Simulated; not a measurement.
# Ru3Zr3Si3, PBE: a self-consistent calculation at fixed positions

Program: an electronic-structure code (development build), plane waves with its own PAW datasets. The cell is strained, with displaced atoms. It was generated, and needn't be a real material.

## Input

Lengths are in Å, energies in eV and positions fractional. Keys for the starting density, mixing and convergence are left out.

```yaml
crystal:
  lattice:
    - [3.316822, 5.647123, 0.042093]
    - [-3.161818, 5.557632, 0.056636]
    - [-0.007989, 0.031313, 3.571156]
  atoms:
    - { symbol: Ru, position: [0.239383, 0.748956, 0.004583] }
    - { symbol: Ru, position: [0.749256, 0.998642, 0.002465] }
    - { symbol: Ru, position: [0.001635, 0.255651, 0.00272] }
    - { symbol: Zr, position: [0.583408, 0.424951, 0.504333] }
    - { symbol: Zr, position: [0.418725, 0.993542, 0.506048] }
    - { symbol: Zr, position: [0.005225, 0.566102, 0.503447] }
    - { symbol: Si, position: [0.998614, 0.000558, 0.482465] }
    - { symbol: Si, position: [0.326685, 0.330356, 0.008859] }
    - { symbol: Si, position: [0.65409, 0.673602, 0.00485] }
kpoints:
  mp_grid: { grid: [3, 3, 5], shift: [0.0, 0.0, 0.5] }
magnetization:
  spin_polarized: false
scf:
  occupations: { method: fermi_dirac }
  lower_state_search: "off"
hamiltonian:
  pseudopotentials: { kind: paw }
  xc: pbe
basis:
  ecutwfc: 420
```

## Result

- Free energy: -32102.0371 eV per cell, -3566.8930 eV per atom (its zero depends on the PAW datasets)
- Energy extrapolated to zero smearing: -32101.9658 eV per cell
- Valence electrons: 96
- k-points at the start of the run: 23
- Spin: not polarised

Electrons near each atom are the smooth valence density's integral over a sphere (radii in Å: Ru 1.40, Zr 1.40, Si 1.40). The spheres may overlap, only waves up to 11 Å⁻¹ are summed, and the values aren't ionic charges.

| Atom | Electrons |
|---|---|
| Ru 1 | 15.60 |
| Ru 2 | 15.54 |
| Ru 3 | 15.65 |
| Zr 4 | 10.35 |
| Zr 5 | 10.41 |
| Zr 6 | 10.40 |
| Si 7 | 4.33 |
| Si 8 | 4.19 |
| Si 9 | 4.19 |

Long-wave Fourier components of the smooth valence density, as its integral over the cell times exp(-iG·r), in electrons:

| h k l | d, Å | Re | Im |
|---|---|---|---|
| 1 0 0 | 5.675 | 7.39 | -0.47 |
| 1 1 0 | 5.600 | 5.54 | -0.47 |
| 0 1 0 | 5.541 | 5.53 | 0.06 |
| 0 0 1 | 3.571 | 13.6 | -0.42 |
| 2 1 0 | 3.274 | -13.5 | -8.28 |
| 1 -1 0 | 3.238 | -14.7 | 9.55 |
| 1 2 0 | 3.196 | -14.2 | 10.4 |
| 1 1 1 | 3.035 | 11.5 | 1.02 |
| 1 0 1 | 3.029 | 12.4 | -0.52 |
| 0 1 1 | 3.019 | 12.0 | -0.10 |
| 1 0 -1 | 3.016 | 12.6 | 0.45 |
| 1 1 -1 | 2.987 | 11.2 | 2.00 |
| 0 1 -1 | 2.984 | 11.7 | 0.42 |
| 2 0 0 | 2.838 | 2.12 | -2.08 |

This state isn't known to be the ground state.
